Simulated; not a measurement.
# SeCa, r2SCAN: a self-consistent calculation at fixed positions

Program: an electronic-structure code (development build), plane waves with its own PAW datasets. The cell is a known structure type with other elements put in, then strained and with its atoms displaced. It was generated, and needn't be a real material.

## Input

Lengths are in Å, energies in eV and positions fractional. Keys for the starting density, mixing and convergence are left out.

```yaml
crystal:
  lattice:
    - [-0.049001, 2.851004, 2.973136]
    - [2.734374, 0.000775, 2.92336]
    - [2.837924, 2.904779, -0.102775]
  atoms:
    - { symbol: Se, position: [0.019431, 0.950172, 0.006039] }
    - { symbol: Ca, position: [0.504733, 0.459521, 0.532873] }
kpoints:
  mp_grid: { grid: [5, 6, 5], shift: [0.5, 0.5, 0.0] }
magnetization:
  spin_polarized: false
scf:
  occupations: { method: fermi_dirac }
  lower_state_search: "off"
hamiltonian:
  pseudopotentials: { kind: paw }
  xc: r2scan
basis:
  ecutwfc: 500
```

## Result

- Free energy: -7304.3024 eV per cell, -3652.1512 eV per atom (its zero depends on the PAW datasets)
- Energy extrapolated to zero smearing: -7304.3024 eV per cell
- Valence electrons: 26
- k-points at the start of the run: 75
- Spin: not polarised

Electrons near each atom are the smooth valence density's integral over a sphere (radii in Å: Se 1.40, Ca 1.40). The spheres may overlap, only waves up to 11 Å⁻¹ are summed, and the values aren't ionic charges.

| Atom | Electrons |
|---|---|
| Se 1 | 15.23 |
| Ca 2 | 8.48 |

Long-wave Fourier components of the smooth valence density, as its integral over the cell times exp(-iG·r), in electrons:

| h k l | d, Å | Re | Im |
|---|---|---|---|
| 0 0 1 | 3.440 | 5.86 | 0.83 |
| 1 0 0 | 3.356 | 5.58 | -1.26 |
| 1 1 1 | 3.284 | 5.47 | 1.67 |
| 0 1 0 | 3.279 | 5.23 | 2.06 |
| 1 1 0 | 2.996 | 16.3 | 3.34 |
| 1 0 1 | 2.877 | 15.8 | -2.96 |
| 0 1 1 | 2.807 | 15.3 | 3.11 |
| 1 0 -1 | 2.104 | 11.9 | -0.01 |
| 0 1 -1 | 2.093 | 11.0 | 4.49 |
| 2 1 1 | 2.057 | 11.7 | 0.20 |
| 1 1 2 | 2.028 | 11.4 | 0.22 |
| 1 2 1 | 1.997 | 10.3 | 4.44 |
| 1 -1 0 | 1.991 | 10.4 | -4.24 |
| 1 1 -1 | 1.829 | 4.00 | 0.28 |

This state isn't known to be the ground state.
